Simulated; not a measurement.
# Co2Y2In4, r2SCAN: a self-consistent calculation at fixed positions

Program: an electronic-structure code (development build), plane waves with its own PAW datasets. The cell is a known structure type with other elements put in, then strained and with its atoms displaced. It was generated, and needn't be a real material.

## Input

Lengths are in Å, energies in eV and positions fractional. Keys for the starting density, mixing and convergence are left out.

```yaml
crystal:
  lattice:
    - [4.287179, 0.008128, 0.024787]
    - [2.133776, -5.234276, 0.076188]
    - [-0.041931, 0.089386, -7.348958]
  atoms:
    - { symbol: Co, position: [0.781611, 0.46386, 0.730733] }
    - { symbol: Co, position: [0.170893, 0.595361, 0.25784] }
    - { symbol: "Y", position: [0.063176, 0.841597, 0.76023] }
    - { symbol: "Y", position: [0.948046, 0.089949, 0.255507] }
    - { symbol: In, position: [0.376518, 0.268866, 0.942657] }
    - { symbol: In, position: [0.64373, 0.734479, 0.463313] }
    - { symbol: In, position: [0.667136, 0.719593, 0.052279] }
    - { symbol: In, position: [0.318338, 0.276392, 0.547959] }
kpoints:
  mp_grid: { grid: [5, 4, 3], shift: [0.0, 0.0, 0.0] }
magnetization:
  spin_polarized: false
scf:
  occupations: { method: fermi_dirac }
  lower_state_search: "off"
hamiltonian:
  pseudopotentials: { kind: paw }
  xc: r2scan
basis:
  ecutwfc: 500
```

## Result

- Free energy: -40431.4577 eV per cell, -5053.9322 eV per atom (its zero depends on the PAW datasets)
- Energy extrapolated to zero smearing: -40431.3573 eV per cell
- Valence electrons: 108
- k-points at the start of the run: 31
- Spin: not polarised

Electrons near each atom are the smooth valence density's integral over a sphere (radii in Å: Co 1.39, Y 1.40, In 1.40). The spheres may overlap, only waves up to 11 Å⁻¹ are summed, and the values aren't ionic charges.

| Atom | Electrons |
|---|---|
| Co 1 | 16.73 |
| Co 2 | 16.68 |
| Y 3 | 8.88 |
| Y 4 | 8.90 |
| In 5 | 11.54 |
| In 6 | 11.74 |
| In 7 | 11.67 |
| In 8 | 11.65 |

Long-wave Fourier components of the smooth valence density, as its integral over the cell times exp(-iG·r), in electrons:

| h k l | d, Å | Re | Im |
|---|---|---|---|
| 0 0 1 | 7.347 | -3.01 | 1.05 |
| 0 1 0 | 5.237 | -22.3 | 7.75 |
| 0 1 -1 | 4.315 | -11.1 | 4.67 |
| 0 1 1 | 4.216 | 15.0 | -4.10 |
| 1 0 0 | 3.973 | 1.56 | 1.42 |
| 1 1 0 | 3.962 | -13.0 | 2.25 |
| 0 0 2 | 3.674 | -11.1 | -1.34 |
| 1 1 -1 | 3.517 | -13.5 | 5.92 |
| 1 0 -1 | 3.497 | 10.9 | 5.72 |
| 1 0 1 | 3.493 | -14.2 | -3.55 |
| 1 1 1 | 3.459 | 17.0 | 1.13 |
| 0 1 -2 | 3.042 | 11.5 | -8.54 |
| 0 1 2 | 2.974 | 11.9 | -1.85 |
| 1 1 -2 | 2.721 | -19.9 | -4.58 |

This state isn't known to be the ground state.
